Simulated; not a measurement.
# B3C2Y2, r2SCAN: a self-consistent calculation at fixed positions

Program: an electronic-structure code (development build), plane waves with its own PAW datasets. The cell is strained, with displaced atoms. It was generated, and needn't be a real material.

## Input

Lengths are in Å, energies in eV and positions fractional. Keys for the starting density, mixing and convergence are left out.

```yaml
crystal:
  lattice:
    - [3.491174, 0.039116, -0.003619]
    - [1.666523, -7.037853, 0.073141]
    - [0.003859, 0.039542, -3.703281]
  atoms:
    - { symbol: B, position: [0.98739, 0.001481, 0.997681] }
    - { symbol: C, position: [0.098265, 0.788537, 0.998819] }
    - { symbol: C, position: [0.894979, 0.205755, 0.992223] }
    - { symbol: B, position: [0.220449, 0.566837, 0.003764] }
    - { symbol: B, position: [0.780363, 0.436138, 0.009871] }
    - { symbol: "Y", position: [0.364813, 0.269378, 0.504137] }
    - { symbol: "Y", position: [0.642178, 0.726204, 0.505799] }
kpoints:
  mp_grid: { grid: [5, 3, 5], shift: [0.5, 0.0, 0.5] }
magnetization:
  spin_polarized: false
scf:
  occupations: { method: fermi_dirac, width: 0.0211 }
  lower_state_search: "off"
hamiltonian:
  pseudopotentials: { kind: paw }
  xc: r2scan
basis:
  ecutwfc: 500
```

## Result

- Free energy: -8696.3672 eV per cell, -1242.3382 eV per atom (its zero depends on the PAW datasets)
- Energy extrapolated to zero smearing: -8696.3656 eV per cell
- Valence electrons: 39
- k-points at the start of the run: 38
- Spin: not polarised

Electrons near each atom are the smooth valence density's integral over a sphere (radii in Å: B 1.15, C 1.06, Y 1.40). The spheres may overlap, only waves up to 11 Å⁻¹ are summed, and the values aren't ionic charges.

| Atom | Electrons |
|---|---|
| B 1 | 3.51 |
| C 2 | 4.17 |
| C 3 | 4.19 |
| B 4 | 3.12 |
| B 5 | 3.04 |
| Y 6 | 8.92 |
| Y 7 | 8.94 |

Long-wave Fourier components of the smooth valence density, as its integral over the cell times exp(-iG·r), in electrons:

| h k l | d, Å | Re | Im |
|---|---|---|---|
| 0 1 0 | 7.055 | -2.92 | 0.03 |
| 0 0 1 | 3.703 | -1.75 | 0.45 |
| 0 2 0 | 3.527 | -12.8 | -0.60 |
| 1 0 0 | 3.406 | -1.04 | 0.40 |
| 1 1 0 | 3.371 | -1.39 | 0.32 |
| 0 1 -1 | 3.308 | 1.72 | -0.07 |
| 0 1 1 | 3.250 | 1.76 | 0.20 |
| 1 -1 0 | 2.833 | 6.49 | -0.20 |
| 1 2 0 | 2.773 | 5.95 | 0.03 |
| 0 2 -1 | 2.582 | 7.18 | 0.45 |
| 0 2 1 | 2.527 | 7.13 | -0.37 |
| 1 0 1 | 2.515 | 9.74 | -0.07 |
| 1 0 -1 | 2.498 | 9.71 | 0.08 |
| 1 1 -1 | 2.497 | 9.84 | 0.23 |

This state isn't known to be the ground state.
